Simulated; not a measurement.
# Eu4Pb4F12, PBE: a self-consistent calculation at fixed positions

Program: an electronic-structure code (development build), plane waves with its own PAW datasets. The cell is a crystal's, with a point defect. It was generated, and needn't be a real material.

## Input

Lengths are in Å, energies in eV and positions fractional. Keys for the starting density, mixing and convergence are left out.

```yaml
crystal:
  lattice:
    - [4.52146, 0.084594, -4.740891]
    - [0.108722, 8.889011, -0.060467]
    - [4.314806, 0.024128, 4.534236]
  atoms:
    - { symbol: Eu, position: [0.998629, 0.012854, 0.982314] }
    - { symbol: Eu, position: [0.989868, 0.475062, 0.018755] }
    - { symbol: Eu, position: [0.455361, 0.00614, 0.52017] }
    - { symbol: Eu, position: [0.483253, 0.468805, 0.521111] }
    - { symbol: Pb, position: [0.009838, 0.260564, 0.514706] }
    - { symbol: F, position: [0.999395, 0.749441, 0.460393] }
    - { symbol: Pb, position: [0.470716, 0.251057, 0.0024] }
    - { symbol: Pb, position: [0.520337, 0.759027, 0.976236] }
    - { symbol: F, position: [0.280694, 0.238674, 0.732196] }
    - { symbol: F, position: [0.241717, 0.759549, 0.781357] }
    - { symbol: F, position: [0.739721, 0.276537, 0.272541] }
    - { symbol: Pb, position: [0.737822, 0.716655, 0.282128] }
    - { symbol: F, position: [0.990945, 0.996752, 0.491074] }
    - { symbol: F, position: [0.991216, 0.502395, 0.506874] }
    - { symbol: F, position: [0.484812, 0.991605, 0.00431] }
    - { symbol: F, position: [0.469345, 0.496193, 0.998515] }
    - { symbol: F, position: [0.27541, 0.254768, 0.243527] }
    - { symbol: F, position: [0.255451, 0.77604, 0.231175] }
    - { symbol: F, position: [0.770565, 0.250974, 0.732203] }
    - { symbol: F, position: [0.723408, 0.762209, 0.760476] }
kpoints:
  mp_grid: { grid: [3, 2, 3], shift: [0.5, 0.5, 0.0] }
magnetization:
  spin_polarized: false
scf:
  occupations: { method: fermi_dirac }
  lower_state_search: "off"
hamiltonian:
  pseudopotentials: { kind: paw }
  xc: pbe
total_charge: -1
basis:
  ecutwfc: 420
```

## Result

- Free energy: -92353.2034 eV per cell, -4617.6602 eV per atom (its zero depends on the PAW datasets)
- Energy extrapolated to zero smearing: -92351.3864 eV per cell
- Valence electrons: 209
- k-points at the start of the run: 9
- Spin: not polarised

Electrons near each atom are the smooth valence density's integral over a sphere (radii in Å: Eu 1.40, Pb 1.40, F 0.96). The spheres may overlap, only waves up to 11 Å⁻¹ are summed, and the values aren't ionic charges.

| Atom | Electrons |
|---|---|
| Eu 1 | 14.70 |
| Eu 2 | 14.76 |
| Eu 3 | 14.72 |
| Eu 4 | 14.76 |
| Pb 5 | 12.25 |
| F 6 | 6.73 |
| Pb 7 | 12.36 |
| Pb 8 | 12.66 |
| F 9 | 6.80 |
| F 10 | 6.68 |
| F 11 | 6.70 |
| Pb 12 | 12.54 |
| F 13 | 6.64 |
| F 14 | 6.69 |
| F 15 | 6.75 |
| F 16 | 6.72 |
| F 17 | 6.75 |
| F 18 | 6.65 |
| F 19 | 6.71 |
| F 20 | 6.76 |

Long-wave Fourier components of the smooth valence density, as its integral over the cell times exp(-iG·r), in electrons:

| h k l | d, Å | Re | Im |
|---|---|---|---|
| 0 1 0 | 8.886 | -1.35 | -6.64 |
| 1 0 0 | 6.542 | -7.73 | -1.54 |
| 0 0 1 | 6.252 | 3.11 | -0.94 |
| 1 1 0 | 5.337 | -9.60 | -11.6 |
| 1 -1 0 | 5.202 | 7.76 | -2.55 |
| 0 1 1 | 5.134 | 7.37 | 12.4 |
| 0 1 -1 | 5.092 | -3.64 | 0.58 |
| 1 0 -1 | 4.634 | -16.3 | 2.43 |
| 0 2 0 | 4.443 | -16.0 | 10.5 |
| 1 0 1 | 4.414 | -7.29 | -5.30 |
| 1 1 -1 | 4.130 | -0.29 | -5.00 |
| 1 -1 -1 | 4.088 | 6.96 | 6.07 |
| 1 1 1 | 3.991 | 1.16 | 4.95 |
| 1 -1 1 | 3.916 | -7.81 | 3.87 |

This state isn't known to be the ground state.
